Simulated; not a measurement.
# N2KNi2, a composed functional: a self-consistent calculation at fixed positions

Program: an electronic-structure code (development build), plane waves with its own PAW datasets. The cell is a known structure type with other elements put in, at an estimated volume. It was generated, and needn't be a real material.

## Input

Lengths are in Å, energies in eV and positions fractional. Keys for the starting density, mixing and convergence are left out.

```yaml
crystal:
  lattice:
    - [0.0, 3.41531552, 0.0]
    - [3.41531552, 0.0, 0.0]
    - [1.70765776, 1.70765776, -5.77882948]
  atoms:
    - { symbol: "N", position: [0.36, 0.36, 0.28] }
    - { symbol: "N", position: [0.64, 0.64, 0.72] }
    - { symbol: K, position: [0.0, 0.0, 0.0] }
    - { symbol: Ni, position: [0.75, 0.25, 0.5] }
    - { symbol: Ni, position: [0.25, 0.75, 0.5] }
kpoints:
  mp_grid: { grid: [6, 6, 3], shift: [0.5, 0.5, 0.5] }
magnetization:
  spin_polarized: false
scf:
  occupations: { method: fermi_dirac, width: 0.0232 }
  lower_state_search: "off"
hamiltonian:
  pseudopotentials: { kind: paw }
  xc: { exchange: { rpw86: 0.6, slater: 0.4 }, correlation: pbe }
basis:
  ecutwfc: 420
```

## Result

- Free energy: -13916.3239 eV per cell, -2783.2648 eV per atom (its zero depends on the PAW datasets)
- Energy extrapolated to zero smearing: -13916.3133 eV per cell
- Valence electrons: 55
- k-points at the start of the run: 33
- Spin: not polarised

Electrons near each atom are the smooth valence density's integral over a sphere (radii in Å: N 1.02, K 1.40, Ni 1.38). The spheres may overlap, only waves up to 11 Å⁻¹ are summed, and the values aren't ionic charges.

| Atom | Electrons |
|---|---|
| N 1 | 4.55 |
| N 2 | 4.55 |
| K 3 | 7.91 |
| Ni 4 | 17.87 |
| Ni 5 | 17.87 |

Long-wave Fourier components of the smooth valence density, as its integral over the cell times exp(-iG·r), in electrons:

| h k l | d, Å | Re | Im |
|---|---|---|---|
| 0 0 1 | 5.779 | -27.2 | 0.00 |
| 0 1 0 | 3.275 | 0.85 | 0.00 |
| 0 1 1 | 3.275 | 0.85 | 0.00 |
| 1 0 0 | 3.275 | 0.85 | 0.00 |
| 1 0 1 | 3.275 | 0.85 | 0.00 |
| 0 0 2 | 2.889 | 25.4 | 0.00 |
| 0 1 2 | 2.556 | 9.16 | 0.00 |
| 0 1 -1 | 2.556 | 9.16 | 0.00 |
| 1 0 2 | 2.556 | 9.16 | 0.00 |
| 1 0 -1 | 2.556 | 9.16 | 0.00 |
| 1 1 1 | 2.415 | -14.7 | 0.00 |
| 1 -1 0 | 2.415 | -14.7 | 0.00 |
| 1 1 0 | 2.228 | 25.4 | 0.00 |
| 1 1 2 | 2.228 | 25.4 | 0.00 |

This state isn't known to be the ground state.
